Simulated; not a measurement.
# BrO, a composed functional: a self-consistent calculation at fixed positions

Program: an electronic-structure code (development build), plane waves with its own PAW datasets. The cell is a known structure type with other elements put in, at an estimated volume. It was generated, and needn't be a real material.

## Input

Lengths are in Å, energies in eV and positions fractional. Keys for the starting density, mixing and convergence are left out.

```yaml
crystal:
  lattice:
    - [0.0, 2.584778, 2.584778]
    - [2.584778, 0.0, 2.584778]
    - [2.584778, 2.584778, 0.0]
  atoms:
    - { symbol: Br, position: [0.5, 0.5, 0.5] }
    - { symbol: O, position: [0.0, 0.0, 0.0] }
kpoints:
  mp_grid: { grid: [4, 4, 4], shift: [0, 0, 0] }
magnetization:
  spin_polarized: false
scf:
  occupations: { method: fermi_dirac }
hamiltonian:
  pseudopotentials: { kind: paw }
  xc: { exchange: pbe, correlation: pbe, exx: { coeff: 0.2 } }
basis:
  ecutwfc: 420
```

## Result

The hybrid ran on the mesh above. Its free energy and density were then corrected to a 6×6×6 mesh, by adding the change that a PBE run showed between the two meshes.

- Free energy: -3345.7325 eV per cell, -1672.8662 eV per atom (its zero depends on the PAW datasets)
- Valence electrons: 13
- k-points at the start of the run: 8
- Spin: not polarised

Electrons near each atom are the smooth valence density's integral over a sphere (radii in Å: Br 1.40, O 0.95). The spheres may overlap, only waves up to 11 Å⁻¹ are summed, and the values aren't ionic charges.

| Atom | Electrons |
|---|---|
| Br 1 | 5.62 |
| O 2 | 5.23 |

Long-wave Fourier components of the smooth valence density, as the integral over the cell of the density times exp(-iG·r), in electrons:

| h k l | d, Å | Re | Im |
|---|---|---|---|
| 0 1 0 | 2.985 | 1.64 | 0.00 |
| 1 0 0 | 2.985 | 1.64 | 0.00 |
| 1 1 1 | 2.985 | 1.64 | 0.00 |
| 0 0 1 | 2.985 | 1.64 | 0.00 |
| 0 1 1 | 2.585 | 5.77 | 0.00 |
| 1 0 1 | 2.585 | 5.77 | 0.00 |
| 1 1 0 | 2.585 | 5.77 | 0.00 |
| 1 -1 0 | 1.828 | 2.90 | 0.00 |
| 1 2 1 | 1.828 | 2.90 | 0.00 |
| 2 1 1 | 1.828 | 2.90 | 0.00 |
| 0 1 -1 | 1.828 | 2.90 | 0.00 |
| 1 0 -1 | 1.828 | 2.90 | 0.00 |
| 1 1 2 | 1.828 | 2.90 | 0.00 |
| 0 2 1 | 1.559 | 1.87 | 0.00 |

This state isn't known to be the ground state.
